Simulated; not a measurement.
# Sc2Au2Si2C2As6, r2SCAN: a self-consistent calculation at fixed positions

Program: an electronic-structure code (development build), plane waves with its own PAW datasets. The cell is a stack of two films. It was generated, and needn't be a real material.

## Input

Lengths are in Å, energies in eV and positions fractional. Keys for the starting density, mixing and convergence are left out.

```yaml
crystal:
  lattice:
    - [4.703242, -0.030812, -0.032866]
    - [-0.046341, 6.99036, -0.054768]
    - [-0.054618, -0.060517, 7.735365]
  atoms:
    - { symbol: Sc, position: [0.858073, 0.706072, 0.220043] }
    - { symbol: Au, position: [0.380768, 0.395151, 0.067584] }
    - { symbol: Au, position: [0.37133, 0.97623, 0.066659] }
    - { symbol: Sc, position: [0.869361, 0.211666, 0.201906] }
    - { symbol: Si, position: [0.365744, 0.483505, 0.324663] }
    - { symbol: Si, position: [0.36275, 0.902864, 0.333658] }
    - { symbol: C, position: [0.658559, 0.103688, 0.781212] }
    - { symbol: C, position: [0.148155, 0.591035, 0.781403] }
    - { symbol: As, position: [0.174794, 0.210838, 0.907606] }
    - { symbol: As, position: [0.683253, 0.492708, 0.914189] }
    - { symbol: As, position: [0.174292, 0.982531, 0.646842] }
    - { symbol: As, position: [0.675929, 0.724624, 0.667998] }
    - { symbol: As, position: [0.421617, 0.357141, 0.512048] }
    - { symbol: As, position: [0.916515, 0.360874, 0.518603] }
kpoints:
  mp_grid: { grid: [4, 3, 3], shift: [0.5, 0.0, 0.0] }
magnetization:
  spin_polarized: false
scf:
  occupations: { method: gaussian, width: 0.1138 }
  lower_state_search: "off"
hamiltonian:
  pseudopotentials: { kind: paw }
  xc: r2scan
basis:
  ecutwfc: 500
```

## Result

- Free energy: -61552.8100 eV per cell, -4396.6293 eV per atom (its zero depends on the PAW datasets)
- Energy extrapolated to zero smearing: -61552.7868 eV per cell
- Valence electrons: 166
- k-points at the start of the run: 18
- Spin: not polarised

Electrons near each atom are the smooth valence density's integral over a sphere (radii in Å: Sc 1.40, Au 1.40, Si 1.40, C 1.06, As 1.40). The spheres may overlap, only waves up to 11 Å⁻¹ are summed, and the values aren't ionic charges.

| Atom | Electrons |
|---|---|
| Sc 1 | 9.38 |
| Au 2 | 19.29 |
| Au 3 | 18.26 |
| Sc 4 | 9.54 |
| Si 5 | 5.60 |
| Si 6 | 3.63 |
| C 7 | 3.11 |
| C 8 | 3.10 |
| As 9 | 15.26 |
| As 10 | 15.00 |
| As 11 | 13.77 |
| As 12 | 13.74 |
| As 13 | 14.98 |
| As 14 | 14.25 |

Long-wave Fourier components of the smooth valence density, as its integral over the cell times exp(-iG·r), in electrons:

| h k l | d, Å | Re | Im |
|---|---|---|---|
| 0 0 1 | 7.734 | 15.6 | 8.73 |
| 0 1 0 | 6.989 | -13.9 | -27.0 |
| 0 1 -1 | 5.227 | 9.06 | -7.92 |
| 0 1 1 | 5.145 | -0.36 | -5.02 |
| 1 0 0 | 4.703 | -13.4 | -11.7 |
| 1 0 -1 | 4.044 | -14.2 | -14.4 |
| 1 0 1 | 3.993 | -15.3 | -11.1 |
| 1 -1 0 | 3.926 | 27.8 | -20.5 |
| 1 1 0 | 3.878 | -11.5 | -27.4 |
| 0 0 2 | 3.867 | 21.9 | -27.2 |
| 1 -1 -1 | 3.505 | 1.25 | -20.8 |
| 1 -1 1 | 3.497 | 11.4 | 6.57 |
| 1 1 -1 | 3.495 | -24.0 | -0.42 |
| 0 2 0 | 3.495 | 4.56 | 23.0 |

This state isn't known to be the ground state.
